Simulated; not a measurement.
# Fe2Na2, LDA with spin-orbit coupling: a self-consistent calculation at fixed positions

Program: an electronic-structure code (development build), plane waves with its own PAW datasets. The cell is a known structure type with other elements put in, at an estimated volume. It was generated, and needn't be a real material.

## Input

Lengths are in Å, energies in eV and positions fractional. Keys for the starting density, mixing and convergence are left out.

```yaml
crystal:
  lattice:
    - [3.45711579, 0.0, 0.0]
    - [0.0, 3.45711579, 0.0]
    - [0.0, 0.0, 6.91423158]
  atoms:
    - { symbol: Fe, position: [0.0, 0.0, 0.0], spin: 4, spin_axis: [1.0, 0.0, 0.0] }
    - { symbol: Fe, position: [0.0, 0.0, 0.5], spin: 4, spin_axis: [1.0, 0.0, 0.0] }
    - { symbol: Na, position: [0.5, 0.5, 0.25] }
    - { symbol: Na, position: [0.5, 0.5, 0.75] }
kpoints:
  mp_grid: { grid: [5, 5, 3], shift: [0.5, 0.5, 0.0] }
magnetization:
  noncollinear: true
  spin_orbit: true
scf:
  occupations: { method: fermi_dirac }
hamiltonian:
  pseudopotentials: { kind: paw_fr }
  xc: lda
basis:
  ecutwfc: 420
```

## Result

- Free energy: -11767.8666 eV per cell, -2941.9667 eV per atom (its zero depends on the PAW datasets)
- Energy extrapolated to zero smearing: -11767.7578 eV per cell
- Valence electrons: 50
- k-points at the start of the run: 18
- Spin: spinor wavefunctions
- Total spin moment of the cell: about (6.1, 0.0, 0.0) μB

Electrons near each atom are the smooth valence density's integral over a sphere (radii in Å: Fe 1.40, Na 1.40). The spheres may overlap, only waves up to 11 Å⁻¹ are summed, and the values aren't ionic charges. The spin moments are the program's own, under a smooth weight round each atom that overlaps its neighbours', so an atom can show some of a neighbour's spin and they needn't add up to the total.

| Atom | Electrons | Spin moment (x, y, z), μB |
|---|---|---|
| Fe 1 | 14.96 | 2.86, 0.00, 0.00 |
| Fe 2 | 14.96 | 2.86, 0.00, 0.00 |
| Na 3 | 8.43 | -0.02, 0.00, 0.00 |
| Na 4 | 8.43 | -0.02, 0.00, 0.00 |

Long-wave Fourier components of the smooth valence density, as its integral over the cell times exp(-iG·r), in electrons:

| h k l | d, Å | Re | Im |
|---|---|---|---|
| 0 0 2 | 3.457 | 10.4 | 0.00 |
| 0 1 0 | 3.457 | 10.4 | 0.00 |
| 1 0 0 | 3.457 | 10.4 | 0.00 |
| 0 1 2 | 2.445 | 31.9 | 0.00 |
| 0 1 -2 | 2.445 | 31.9 | 0.00 |
| 1 0 2 | 2.445 | 31.9 | 0.00 |
| 1 0 -2 | 2.445 | 31.9 | 0.00 |
| 1 1 0 | 2.445 | 31.9 | 0.00 |
| 1 -1 0 | 2.445 | 31.9 | 0.00 |
| 1 1 2 | 1.996 | 6.20 | 0.00 |
| 1 1 -2 | 1.996 | 6.20 | 0.00 |
| 1 -1 2 | 1.996 | 6.20 | 0.00 |
| 1 -1 -2 | 1.996 | 6.20 | 0.00 |
| 0 0 4 | 1.729 | 24.0 | 0.00 |

This state isn't known to be the ground state.
